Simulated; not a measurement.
# Bi4Er2Sb2, PBE: a self-consistent calculation at fixed positions

Program: an electronic-structure code (development build), plane waves with its own PAW datasets. The cell is disordered. It was generated, and needn't be a real material.

## Input

Lengths are in Å, energies in eV and positions fractional. Keys for the starting density, mixing and convergence are left out.

```yaml
crystal:
  lattice:
    - [6.109738, -2.221374, -0.246901]
    - [0.84521, 7.140262, 0.232985]
    - [0.467648, -0.836278, 4.913481]
  atoms:
    - { symbol: Bi, position: [0.724699, 0.743304, 0.91474] }
    - { symbol: Bi, position: [0.649291, 0.143038, 0.420741] }
    - { symbol: Er, position: [0.109624, 0.082144, 0.981672] }
    - { symbol: Er, position: [0.233202, 0.806382, 0.429971] }
    - { symbol: Bi, position: [0.780363, 0.350406, 0.94056] }
    - { symbol: Bi, position: [0.116784, 0.361212, 0.503618] }
    - { symbol: Sb, position: [0.587251, 0.54287, 0.407977] }
    - { symbol: Sb, position: [0.322877, 0.503991, 0.978158] }
kpoints:
  mp_grid: { grid: [3, 3, 4], shift: [0.0, 0.5, 0.5] }
magnetization:
  spin_polarized: false
scf:
  occupations: { method: fermi_dirac }
  lower_state_search: "off"
hamiltonian:
  pseudopotentials: { kind: paw }
  xc: pbe
basis:
  ecutwfc: 420
```

## Result

- Free energy: -86724.1235 eV per cell, -10840.5154 eV per atom (its zero depends on the PAW datasets)
- Energy extrapolated to zero smearing: -86723.5450 eV per cell
- Valence electrons: 134
- k-points at the start of the run: 18
- Spin: not polarised

Electrons near each atom are the smooth valence density's integral over a sphere (radii in Å: Bi 1.40, Er 1.40, Sb 1.40). The spheres may overlap, only waves up to 11 Å⁻¹ are summed, and the values aren't ionic charges.

| Atom | Electrons |
|---|---|
| Bi 1 | 13.00 |
| Bi 2 | 12.96 |
| Er 3 | 20.09 |
| Er 4 | 20.03 |
| Bi 5 | 13.03 |
| Bi 6 | 13.07 |
| Sb 7 | 13.30 |
| Sb 8 | 13.35 |

Long-wave Fourier components of the smooth valence density, as its integral over the cell times exp(-iG·r), in electrons:

| h k l | d, Å | Re | Im |
|---|---|---|---|
| 0 1 0 | 6.965 | -10.5 | -4.99 |
| 1 0 0 | 6.310 | 2.62 | -10.1 |
| 1 -1 0 | 5.290 | 8.28 | 5.07 |
| 0 0 1 | 4.951 | 2.46 | -5.78 |
| 0 1 -1 | 4.244 | -1.16 | -6.70 |
| 1 1 0 | 4.237 | 24.9 | -19.8 |
| 1 0 1 | 4.061 | 6.35 | 15.9 |
| 1 -1 1 | 3.911 | 29.6 | 12.5 |
| 0 1 1 | 3.855 | 5.79 | -11.0 |
| 1 0 -1 | 3.749 | 18.3 | -0.49 |
| 0 2 0 | 3.483 | -1.04 | -0.97 |
| 1 -2 0 | 3.379 | -14.5 | -18.0 |
| 1 -1 -1 | 3.377 | 36.2 | -6.22 |
| 1 1 -1 | 3.230 | -6.44 | 2.05 |

This state isn't known to be the ground state.
